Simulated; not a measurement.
# Ti10Pd2Sb4, r2SCAN: a self-consistent calculation at fixed positions

Program: an electronic-structure code (development build), plane waves with its own PAW datasets. The cell is a known structure type with other elements put in, then strained and with its atoms displaced. It was generated, and needn't be a real material.

## Input

Lengths are in Å, energies in eV and positions fractional. Keys for the starting density, mixing and convergence are left out.

```yaml
crystal:
  lattice:
    - [0.102769, -0.052271, 5.54445]
    - [5.429892, -5.600215, 2.925193]
    - [5.214345, 5.487436, -2.722402]
  atoms:
    - { symbol: Ti, position: [0.259347, 0.841845, 0.27698] }
    - { symbol: Ti, position: [0.07998, 0.744429, 0.869052] }
    - { symbol: Ti, position: [0.739564, 0.184371, 0.712788] }
    - { symbol: Ti, position: [0.988754, 0.283713, 0.1842] }
    - { symbol: Ti, position: [0.277248, 0.234333, 0.862645] }
    - { symbol: Ti, position: [0.395182, 0.855042, 0.719445] }
    - { symbol: Ti, position: [0.677498, 0.750965, 0.137974] }
    - { symbol: Ti, position: [0.545825, 0.13899, 0.251193] }
    - { symbol: Ti, position: [0.758342, 0.507498, 0.451173] }
    - { symbol: Ti, position: [0.222065, 0.558179, 0.505111] }
    - { symbol: Pd, position: [0.227362, 0.005446, 0.002875] }
    - { symbol: Pd, position: [0.744758, 0.004568, 0.012339] }
    - { symbol: Sb, position: [0.622742, 0.492277, 0.809878] }
    - { symbol: Sb, position: [0.098809, 0.217363, 0.48063] }
    - { symbol: Sb, position: [0.342272, 0.502333, 0.196039] }
    - { symbol: Sb, position: [0.881955, 0.845086, 0.518854] }
kpoints:
  mp_grid: { grid: [4, 3, 3], shift: [0.5, 0.0, 0.5] }
magnetization:
  spin_polarized: false
scf:
  occupations: { method: gaussian, width: 0.1285 }
  lower_state_search: "off"
hamiltonian:
  pseudopotentials: { kind: paw }
  xc: r2scan
basis:
  ecutwfc: 500
```

## Result

- Free energy: -65013.3328 eV per cell, -4063.3333 eV per atom (its zero depends on the PAW datasets)
- Energy extrapolated to zero smearing: -65013.2366 eV per cell
- Valence electrons: 216
- k-points at the start of the run: 18
- Spin: not polarised

Electrons near each atom are the smooth valence density's integral over a sphere (radii in Å: Ti 1.40, Pd 1.40, Sb 1.40). The spheres may overlap, only waves up to 11 Å⁻¹ are summed, and the values aren't ionic charges.

| Atom | Electrons |
|---|---|
| Ti 1 | 10.71 |
| Ti 2 | 10.71 |
| Ti 3 | 10.73 |
| Ti 4 | 10.92 |
| Ti 5 | 10.75 |
| Ti 6 | 10.67 |
| Ti 7 | 10.70 |
| Ti 8 | 10.83 |
| Ti 9 | 11.05 |
| Ti 10 | 11.05 |
| Pd 11 | 17.67 |
| Pd 12 | 17.53 |
| Sb 13 | 13.31 |
| Sb 14 | 13.46 |
| Sb 15 | 13.34 |
| Sb 16 | 13.36 |

Long-wave Fourier components of the smooth valence density, as its integral over the cell times exp(-iG·r), in electrons:

| h k l | d, Å | Re | Im |
|---|---|---|---|
| 0 1 0 | 7.736 | 18.1 | 0.56 |
| 0 0 1 | 7.581 | 14.0 | -7.19 |
| 0 1 -1 | 5.516 | 30.2 | -3.71 |
| 0 1 1 | 5.319 | 27.3 | 1.27 |
| 1 1 0 | 4.991 | 8.85 | -3.79 |
| 1 1 -1 | 4.988 | -1.22 | -10.5 |
| 1 0 0 | 4.916 | 1.38 | -8.32 |
| 1 0 -1 | 4.841 | -9.41 | -2.97 |
| 0 2 0 | 3.868 | 3.30 | 0.80 |
| 0 0 2 | 3.791 | 5.68 | 0.65 |
| 1 2 -1 | 3.749 | 11.0 | 0.12 |
| 1 2 0 | 3.718 | -23.0 | 13.4 |
| 1 0 1 | 3.654 | -20.8 | -4.20 |
| 1 1 1 | 3.654 | 0.89 | 10.3 |

This state isn't known to be the ground state.
